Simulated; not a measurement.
# Cd4Ca, PBE with spin-orbit coupling: a self-consistent calculation at fixed positions

Program: an electronic-structure code (development build), plane waves with its own PAW datasets. The cell is a crystal's, with a point defect. It was generated, and needn't be a real material.

## Input

Lengths are in Å, energies in eV and positions fractional. Keys for the starting density, mixing and convergence are left out.

```yaml
crystal:
  lattice:
    - [6.197308, 0.019435, 0.059669]
    - [0.020282, 6.317426, -0.019481]
    - [0.03935, -0.012311, 4.072938]
  atoms:
    - { symbol: Cd, position: [0.264885, 0.27147, 0.97776] }
    - { symbol: Cd, position: [0.771756, 0.708491, 0.93614] }
    - { symbol: Cd, position: [0.781744, 0.188218, 0.506712] }
    - { symbol: Cd, position: [0.193283, 0.810129, 0.503464] }
    - { symbol: Ca, position: [0.520832, 0.513855, 0.474842] }
kpoints:
  mp_grid: { grid: [3, 3, 5], shift: [0.5, 0.0, 0.5] }
magnetization:
  noncollinear: true
  spin_orbit: true
scf:
  occupations: { method: fermi_dirac }
hamiltonian:
  pseudopotentials: { kind: paw_fr }
  xc: pbe
basis:
  ecutwfc: 420
```

## Result

- Free energy: -34843.4038 eV per cell, -6968.6808 eV per atom (its zero depends on the PAW datasets)
- Energy extrapolated to zero smearing: -34843.3385 eV per cell
- Valence electrons: 90
- k-points at the start of the run: 23
- Spin: spinor wavefunctions, with every site's spin moment under 0.01 μB

Electrons near each atom are the smooth valence density's integral over a sphere (radii in Å: Cd 1.40, Ca 1.40). The spheres may overlap, only waves up to 11 Å⁻¹ are summed, and the values aren't ionic charges.

| Atom | Electrons |
|---|---|
| Cd 1 | 18.64 |
| Cd 2 | 18.71 |
| Cd 3 | 18.66 |
| Cd 4 | 18.65 |
| Ca 5 | 8.65 |

Long-wave Fourier components of the smooth valence density, as its integral over the cell times exp(-iG·r), in electrons:

| h k l | d, Å | Re | Im |
|---|---|---|---|
| 0 1 0 | 6.317 | -2.02 | 0.35 |
| 1 0 0 | 6.196 | 2.26 | 1.79 |
| 1 1 0 | 4.438 | 7.34 | 2.83 |
| 1 -1 0 | 4.409 | 12.8 | -7.87 |
| 0 0 1 | 4.072 | -8.20 | 8.33 |
| 1 0 1 | 3.434 | -5.31 | -0.73 |
| 0 1 -1 | 3.433 | -7.09 | -1.49 |
| 0 1 1 | 3.413 | -13.3 | -2.37 |
| 1 0 -1 | 3.373 | 2.28 | -4.21 |
| 0 2 0 | 3.159 | -39.7 | -4.40 |
| 2 0 0 | 3.098 | -44.3 | 1.11 |
| 1 -1 1 | 3.019 | 42.4 | 2.76 |
| 1 1 1 | 3.015 | -57.4 | -6.62 |
| 1 1 -1 | 2.986 | -57.0 | 7.46 |

This state isn't known to be the ground state.
